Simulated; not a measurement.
# AlEr, a composed functional: a self-consistent calculation at fixed positions

Program: an electronic-structure code (development build), plane waves with its own PAW datasets. The cell is a known structure type with other elements put in, at an estimated volume. It was generated, and needn't be a real material.

## Input

Lengths are in Å, energies in eV and positions fractional. Keys for the starting density, mixing and convergence are left out.

```yaml
crystal:
  lattice:
    - [0.0, 2.89430705, 2.89430705]
    - [2.89430705, 0.0, 2.89430705]
    - [2.89430705, 2.89430705, 0.0]
  atoms:
    - { symbol: Al, position: [0.0, 0.0, 0.0] }
    - { symbol: Er, position: [0.25, 0.25, 0.25], spin: 3.0 }
kpoints:
  mp_grid: { grid: [3, 3, 3], shift: [0, 0, 0] }
magnetization:
  spin_polarized: true
scf:
  occupations: { method: fermi_dirac }
hamiltonian:
  pseudopotentials: { kind: paw }
  xc:
    exchange: pbe
    correlation: pbe
    exx: [{ coeff: 0.186, omega: 0.969 }, { coeff: 0.133 }]
basis:
  ecutwfc: 420
```

## Result

The hybrid ran on the mesh above. Its free energy and density were then corrected to a 5×5×5 mesh, by adding the change that a PBE run showed between the two meshes.

- Free energy: -12620.1465 eV per cell, -6310.0732 eV per atom (its zero depends on the PAW datasets)
- Valence electrons: 25
- Spin: collinear
- Total spin moment of the cell: about 3.4 μB

Electrons near each atom are the smooth valence density's integral over a sphere (radii in Å: Al 1.40, Er 1.40). The spheres may overlap, only waves up to 11 Å⁻¹ are summed, and the values aren't ionic charges. The spin moments are the program's own, from other spheres that don't overlap.

| Atom | Electrons | Spin moment, μB |
|---|---|---|
| Al 1 | 2.52 | 0.04 |
| Er 2 | 20.17 | 3.03 |

Long-wave Fourier components of the smooth valence density, as its integral over the cell times exp(-iG·r), in electrons:

| h k l | d, Å | Re | Im |
|---|---|---|---|
| 0 1 0 | 3.342 | 0.78 | -15.3 |
| 1 0 0 | 3.342 | 0.78 | -15.3 |
| 0 0 1 | 3.342 | 0.79 | -15.3 |
| 1 1 1 | 3.342 | 0.78 | 15.3 |
| 0 1 1 | 2.894 | -13.6 | 0.00 |
| 1 0 1 | 2.894 | -13.6 | 0.00 |
| 1 1 0 | 2.894 | -13.6 | 0.00 |
| 1 -1 0 | 2.047 | 10.3 | 0.00 |
| 0 1 -1 | 2.047 | 10.3 | 0.01 |
| 1 0 -1 | 2.047 | 10.3 | 0.01 |
| 1 1 2 | 2.047 | 10.3 | -0.01 |
| 1 2 1 | 2.047 | 10.3 | 0.00 |
| 2 1 1 | 2.047 | 10.3 | 0.00 |
| 1 -1 1 | 1.745 | -0.18 | -8.43 |

This state isn't known to be the ground state. An open f shell has many self-consistent states, and a run often ends in a higher one.
